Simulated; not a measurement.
# Cd4Sb6Mg2, PBE: a self-consistent calculation at fixed positions

Program: an electronic-structure code (development build), plane waves with its own PAW datasets. The cell is a known structure type with other elements put in, at an estimated volume. It was generated, and needn't be a real material.

## Input

Lengths are in Å, energies in eV and positions fractional. Keys for the starting density, mixing and convergence are left out.

```yaml
crystal:
  lattice:
    - [4.23019, 4.768983, 0.0]
    - [4.23019, -4.768983, 0.0]
    - [1.502761, 0.0, -7.877741]
  atoms:
    - { symbol: Cd, position: [0.149, 0.851, 0.0] }
    - { symbol: Cd, position: [0.851, 0.149, 0.5] }
    - { symbol: Cd, position: [0.638, 0.35, 0.92] }
    - { symbol: Cd, position: [0.35, 0.638, 0.42] }
    - { symbol: Sb, position: [0.162, 0.07, 0.682] }
    - { symbol: Sb, position: [0.07, 0.162, 0.182] }
    - { symbol: Sb, position: [0.038, 0.446, 0.962] }
    - { symbol: Sb, position: [0.446, 0.038, 0.462] }
    - { symbol: Sb, position: [0.411, 0.321, 0.24] }
    - { symbol: Sb, position: [0.321, 0.411, 0.74] }
    - { symbol: Mg, position: [0.598, 0.908, 0.004] }
    - { symbol: Mg, position: [0.908, 0.598, 0.504] }
kpoints:
  mp_grid: { grid: [3, 3, 3], shift: [0.5, 0.5, 0.0] }
magnetization:
  spin_polarized: false
scf:
  occupations: { method: gaussian, width: 0.0649 }
  lower_state_search: "off"
hamiltonian:
  pseudopotentials: { kind: paw }
  xc: pbe
basis:
  ecutwfc: 420
```

## Result

- Free energy: -75762.6036 eV per cell, -6313.5503 eV per atom (its zero depends on the PAW datasets)
- Energy extrapolated to zero smearing: -75762.6011 eV per cell
- Valence electrons: 190
- k-points at the start of the run: 10
- Spin: not polarised

Electrons near each atom are the smooth valence density's integral over a sphere (radii in Å: Cd 1.40, Sb 1.40, Mg 1.40). The spheres may overlap, only waves up to 11 Å⁻¹ are summed, and the values aren't ionic charges.

| Atom | Electrons |
|---|---|
| Cd 1 | 18.92 |
| Cd 2 | 18.92 |
| Cd 3 | 18.94 |
| Cd 4 | 18.94 |
| Sb 5 | 13.61 |
| Sb 6 | 13.61 |
| Sb 7 | 13.62 |
| Sb 8 | 13.62 |
| Sb 9 | 13.60 |
| Sb 10 | 13.60 |
| Mg 11 | 8.79 |
| Mg 12 | 8.79 |

Long-wave Fourier components of the smooth valence density, as its integral over the cell times exp(-iG·r), in electrons:

| h k l | d, Å | Re | Im |
|---|---|---|---|
| 0 1 0 | 6.266 | 1.64 | -33.4 |
| 1 0 0 | 6.266 | 1.64 | -33.4 |
| 0 1 1 | 5.281 | -5.24 | -6.07 |
| 1 0 1 | 5.281 | 5.24 | 6.07 |
| 1 -1 0 | 4.769 | -4.31 | 0.00 |
| 0 1 -1 | 4.598 | -12.6 | 6.14 |
| 1 0 -1 | 4.598 | 12.6 | -6.14 |
| 1 1 0 | 4.155 | 26.0 | 0.80 |
| 1 -1 1 | 4.080 | 11.6 | -26.8 |
| 1 -1 -1 | 4.080 | -11.6 | -26.8 |
| 0 0 2 | 3.939 | 47.5 | 16.6 |
| 0 1 2 | 3.570 | 3.67 | 1.16 |
| 1 0 2 | 3.570 | 3.67 | 1.16 |
| 1 1 2 | 3.171 | 0.03 | 8.13 |

This state isn't known to be the ground state.
